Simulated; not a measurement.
# BiAgCs2Gd6, PBE: a self-consistent calculation at fixed positions

Program: an electronic-structure code (development build), plane waves with its own PAW datasets. The cell is a known structure type with other elements put in, then strained and with its atoms displaced. It was generated, and needn't be a real material.

## Input

Lengths are in Å, energies in eV and positions fractional. Keys for the starting density, mixing and convergence are left out.

```yaml
crystal:
  lattice:
    - [-0.239501, 5.39243, 5.620635]
    - [5.457892, -0.153671, 5.534806]
    - [5.401291, 5.25, -0.097071]
  atoms:
    - { symbol: Bi, position: [0.989343, 0.993521, 0.010711] }
    - { symbol: Ag, position: [0.49641, 0.493768, 0.505078] }
    - { symbol: Cs, position: [0.754037, 0.747592, 0.746981] }
    - { symbol: Cs, position: [0.245243, 0.258661, 0.24253] }
    - { symbol: Gd, position: [0.75019, 0.747427, 0.244054] }
    - { symbol: Gd, position: [0.252323, 0.235198, 0.747906] }
    - { symbol: Gd, position: [0.241686, 0.761279, 0.756671] }
    - { symbol: Gd, position: [0.747588, 0.248471, 0.248491] }
    - { symbol: Gd, position: [0.742358, 0.244419, 0.764513] }
    - { symbol: Gd, position: [0.246907, 0.771199, 0.24175] }
kpoints:
  mp_grid: { grid: [3, 3, 3], shift: [0.0, 0.5, 0.5] }
magnetization:
  spin_polarized: false
scf:
  occupations: { method: fermi_dirac }
  lower_state_search: "off"
hamiltonian:
  pseudopotentials: { kind: paw }
  xc: pbe
basis:
  ecutwfc: 420
```

## Result

- Free energy: -87274.1001 eV per cell, -8727.4100 eV per atom (its zero depends on the PAW datasets)
- Energy extrapolated to zero smearing: -87271.4608 eV per cell
- Valence electrons: 160
- k-points at the start of the run: 14
- Spin: not polarised

Electrons near each atom are the smooth valence density's integral over a sphere (radii in Å: Bi 1.40, Ag 1.40, Cs 1.40, Gd 1.40). The spheres may overlap, only waves up to 11 Å⁻¹ are summed, and the values aren't ionic charges.

| Atom | Electrons |
|---|---|
| Bi 1 | 13.58 |
| Ag 2 | 18.39 |
| Cs 3 | 6.70 |
| Cs 4 | 6.70 |
| Gd 5 | 15.95 |
| Gd 6 | 15.92 |
| Gd 7 | 15.96 |
| Gd 8 | 15.96 |
| Gd 9 | 16.00 |
| Gd 10 | 16.00 |

Long-wave Fourier components of the smooth valence density, as its integral over the cell times exp(-iG·r), in electrons:

| h k l | d, Å | Re | Im |
|---|---|---|---|
| 1 0 0 | 6.556 | -4.10 | 0.48 |
| 0 1 0 | 6.427 | 0.25 | -0.24 |
| 0 0 1 | 6.329 | -0.81 | -0.35 |
| 1 1 1 | 6.186 | -3.25 | 0.06 |
| 1 1 0 | 5.624 | 46.4 | 0.81 |
| 0 1 1 | 5.541 | 46.3 | 1.37 |
| 1 0 1 | 5.392 | 46.1 | 0.02 |
| 1 0 -1 | 4.013 | 8.65 | 2.84 |
| 1 -1 0 | 3.973 | 8.85 | -5.13 |
| 0 1 -1 | 3.899 | 8.81 | 1.31 |
| 2 1 1 | 3.886 | 8.46 | 0.94 |
| 1 2 1 | 3.884 | 8.60 | -2.36 |
| 1 1 2 | 3.764 | 8.19 | 4.59 |
| 1 -1 -1 | 3.419 | -7.90 | 0.54 |

This state isn't known to be the ground state.
